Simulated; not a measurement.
# Li2AgAl, PBE: a self-consistent calculation at fixed positions

Program: an electronic-structure code (development build), plane waves with its own PAW datasets. The cell is a known structure type with other elements put in, then strained and with its atoms displaced. It was generated, and needn't be a real material.

## Input

Lengths are in Å, energies in eV and positions fractional. Keys for the starting density, mixing and convergence are left out.

```yaml
crystal:
  lattice:
    - [-0.014734, 3.223033, 3.262926]
    - [3.182572, 0.02567, 3.222523]
    - [3.120339, 3.120397, 0.087903]
  atoms:
    - { symbol: Li, position: [0.224794, 0.267021, 0.32687] }
    - { symbol: Ag, position: [0.827585, 0.707434, 0.777472] }
    - { symbol: Al, position: [0.977012, 0.94555, 0.084327] }
    - { symbol: Li, position: [0.506668, 0.509017, 0.450291] }
kpoints:
  mp_grid: { grid: [5, 5, 5], shift: [0.0, 0.0, 0.5] }
magnetization:
  spin_polarized: false
scf:
  occupations: { method: fermi_dirac }
  lower_state_search: "off"
hamiltonian:
  pseudopotentials: { kind: paw }
  xc: pbe
basis:
  ecutwfc: 420
```

## Result

- Free energy: -8537.8833 eV per cell, -2134.4708 eV per atom (its zero depends on the PAW datasets)
- Energy extrapolated to zero smearing: -8537.8542 eV per cell
- Valence electrons: 28
- k-points at the start of the run: 63
- Spin: not polarised

Electrons near each atom are the smooth valence density's integral over a sphere (radii in Å: Li 1.40, Ag 1.40, Al 1.40). The spheres may overlap, only waves up to 11 Å⁻¹ are summed, and the values aren't ionic charges.

| Atom | Electrons |
|---|---|
| Li 1 | 2.83 |
| Ag 2 | 18.19 |
| Al 3 | 2.07 |
| Li 4 | 2.90 |

Long-wave Fourier components of the smooth valence density, as the integral over the cell of the density times exp(-iG·r), in electrons:

| h k l | d, Å | Re | Im |
|---|---|---|---|
| 1 0 0 | 3.723 | 6.01 | 10.9 |
| 1 1 1 | 3.699 | -5.69 | -11.9 |
| 0 1 0 | 3.661 | -5.20 | 12.2 |
| 0 0 1 | 3.565 | 0.27 | 10.9 |
| 1 1 0 | 3.196 | -12.3 | 2.92 |
| 0 1 1 | 3.158 | -12.1 | 0.20 |
| 1 0 1 | 3.156 | -9.73 | 8.90 |
| 2 1 1 | 2.293 | 9.33 | -7.71 |
| 1 2 1 | 2.264 | 12.5 | -1.77 |
| 1 -1 0 | 2.261 | 10.1 | -6.18 |
| 1 0 -1 | 2.229 | 11.7 | -2.55 |
| 1 1 2 | 2.205 | 10.1 | -5.43 |
| 0 1 -1 | 2.202 | 11.3 | 3.94 |
| 2 2 1 | 1.949 | 2.48 | 4.96 |

This state isn't known to be the ground state.
